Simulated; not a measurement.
# Bi2Ag4, a composed functional: a self-consistent calculation at fixed positions

Program: an electronic-structure code (development build), plane waves with its own PAW datasets. The cell is a known structure type with other elements put in, at an estimated volume, with no exact symmetry. It was generated, and needn't be a real material.

## Input

Lengths are in Å, energies in eV and positions fractional. Keys for the starting density, mixing and convergence are left out.

```yaml
crystal:
  lattice:
    - [-0.00123754, 5.55482042, 0.00262903]
    - [6.84711672, -2.77893628, -0.00731103]
    - [2.96994476, -0.003658, -6.33024945]
  atoms:
    - { symbol: Bi, position: [0.861793, 0.651676, 0.627736] }
    - { symbol: Bi, position: [0.152423, 0.376994, 0.374511] }
    - { symbol: Ag, position: [0.139374, 0.334327, 0.831084] }
    - { symbol: Ag, position: [0.868491, 0.714985, 0.154741] }
    - { symbol: Ag, position: [0.517044, 0.035162, 0.712497] }
    - { symbol: Ag, position: [0.530721, 0.931989, 0.285161] }
kpoints:
  mp_grid: { grid: [4, 3, 3], shift: [0.0, 0.0, 0.0] }
magnetization:
  spin_polarized: false
scf:
  occupations: { method: tetrahedron }
  lower_state_search: "off"
hamiltonian:
  pseudopotentials: { kind: paw }
  xc: { exchange: r2scan, correlation: pbesol }
basis:
  ecutwfc: 500
```

## Result

- Free energy: -55295.0841 eV per cell, -9215.8473 eV per atom (its zero depends on the PAW datasets)
- Valence electrons: 106
- k-points at the start of the run: 19
- Spin: not polarised

Electrons near each atom are the smooth valence density's integral over a sphere (radii in Å: Bi 1.40, Ag 1.40). The spheres may overlap, only waves up to 11 Å⁻¹ are summed, and the values aren't ionic charges.

| Atom | Electrons |
|---|---|
| Bi 1 | 12.62 |
| Bi 2 | 12.62 |
| Ag 3 | 17.81 |
| Ag 4 | 17.79 |
| Ag 5 | 17.75 |
| Ag 6 | 17.76 |

Long-wave Fourier components of the smooth valence density, as its integral over the cell times exp(-iG·r), in electrons:

| h k l | d, Å | Re | Im |
|---|---|---|---|
| 0 0 1 | 6.328 | -7.58 | 0.87 |
| 0 1 0 | 6.196 | 3.51 | 6.76 |
| 0 1 1 | 5.840 | 21.1 | -1.63 |
| 1 -1 0 | 5.069 | -9.92 | 9.78 |
| 1 0 0 | 5.069 | 3.53 | 3.72 |
| 1 -1 -1 | 4.344 | 8.51 | 2.81 |
| 1 0 1 | 4.340 | 17.5 | 0.54 |
| 0 1 -1 | 3.708 | -24.0 | 2.60 |
| 1 0 -1 | 3.659 | -0.66 | -0.31 |
| 1 -1 1 | 3.656 | 11.4 | -6.06 |
| 0 1 2 | 3.481 | 14.1 | -6.52 |
| 1 -2 -1 | 3.463 | -6.12 | 4.04 |
| 1 1 1 | 3.461 | 6.00 | -1.04 |
| 0 2 1 | 3.415 | -0.38 | 6.65 |

This state isn't known to be the ground state.
